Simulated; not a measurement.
# Nb2S2Fe, a composed functional: a self-consistent calculation at fixed positions

Program: an electronic-structure code (development build), plane waves with its own PAW datasets. The cell is a known structure type with other elements put in, at an estimated volume. It was generated, and needn't be a real material.

## Input

Lengths are in Å, energies in eV and positions fractional. Keys for the starting density, mixing and convergence are left out.

```yaml
crystal:
  lattice:
    - [3.290502, 0.0, 0.0]
    - [-1.645251, 2.849662, 0.0]
    - [0.0, 0.0, 8.603219]
  atoms:
    - { symbol: Nb, position: [0.3333, 0.6667, 0.141] }
    - { symbol: Nb, position: [0.6667, 0.3333, 0.859] }
    - { symbol: S, position: [0.3333, 0.6667, 0.667] }
    - { symbol: S, position: [0.6667, 0.3333, 0.333] }
    - { symbol: Fe, position: [0.0, 0.0, 0.0] }
kpoints:
  mp_grid: { grid: [4, 4, 1], shift: [0, 0, 0] }
magnetization:
  spin_polarized: false
scf:
  occupations: { method: fermi_dirac, width: 0.0156 }
hamiltonian:
  pseudopotentials: { kind: paw }
  xc:
    exchange: pbe
    correlation: pbe
    exx: { coeff: 0.431, omega: 0.323 }
basis:
  ecutwfc: 420
```

## Result

The hybrid ran on the mesh above. Its free energy and density were then corrected to a 6×6×2 mesh, by adding the change that a PBE run showed between the two meshes.

- Free energy: -15393.4274 eV per cell, -3078.6855 eV per atom (its zero depends on the PAW datasets)
- Valence electrons: 54
- k-points at the start of the run: 7
- Spin: not polarised

Electrons near each atom are the smooth valence density's integral over a sphere (radii in Å: Nb 1.40, S 1.32, Fe 1.40). The spheres may overlap, only waves up to 11 Å⁻¹ are summed, and the values aren't ionic charges.

| Atom | Electrons |
|---|---|
| Nb 1 | 11.81 |
| Nb 2 | 11.81 |
| S 3 | 5.37 |
| S 4 | 5.37 |
| Fe 5 | 17.59 |

Long-wave Fourier components of the smooth valence density, as its integral over the cell times exp(-iG·r), in electrons:

| h k l | d, Å | Re | Im |
|---|---|---|---|
| 0 0 1 | 8.603 | 24.8 | 0.00 |
| 0 0 2 | 4.302 | 5.88 | 0.00 |
| 0 0 3 | 2.868 | 4.92 | 0.00 |
| 0 1 0 | 2.850 | 2.56 | 0.00 |
| 1 0 0 | 2.850 | 2.56 | 0.00 |
| 1 -1 0 | 2.850 | 2.55 | 0.00 |
| 0 1 1 | 2.705 | 12.9 | 0.00 |
| 0 1 -1 | 2.705 | 3.44 | 0.00 |
| 1 0 1 | 2.705 | 3.44 | 0.00 |
| 1 0 -1 | 2.705 | 12.9 | 0.00 |
| 1 -1 1 | 2.705 | 12.9 | 0.00 |
| 1 -1 -1 | 2.705 | 3.44 | 0.00 |
| 0 1 2 | 2.376 | 22.2 | 0.00 |
| 0 1 -2 | 2.376 | 1.04 | 0.00 |

This state isn't known to be the ground state.
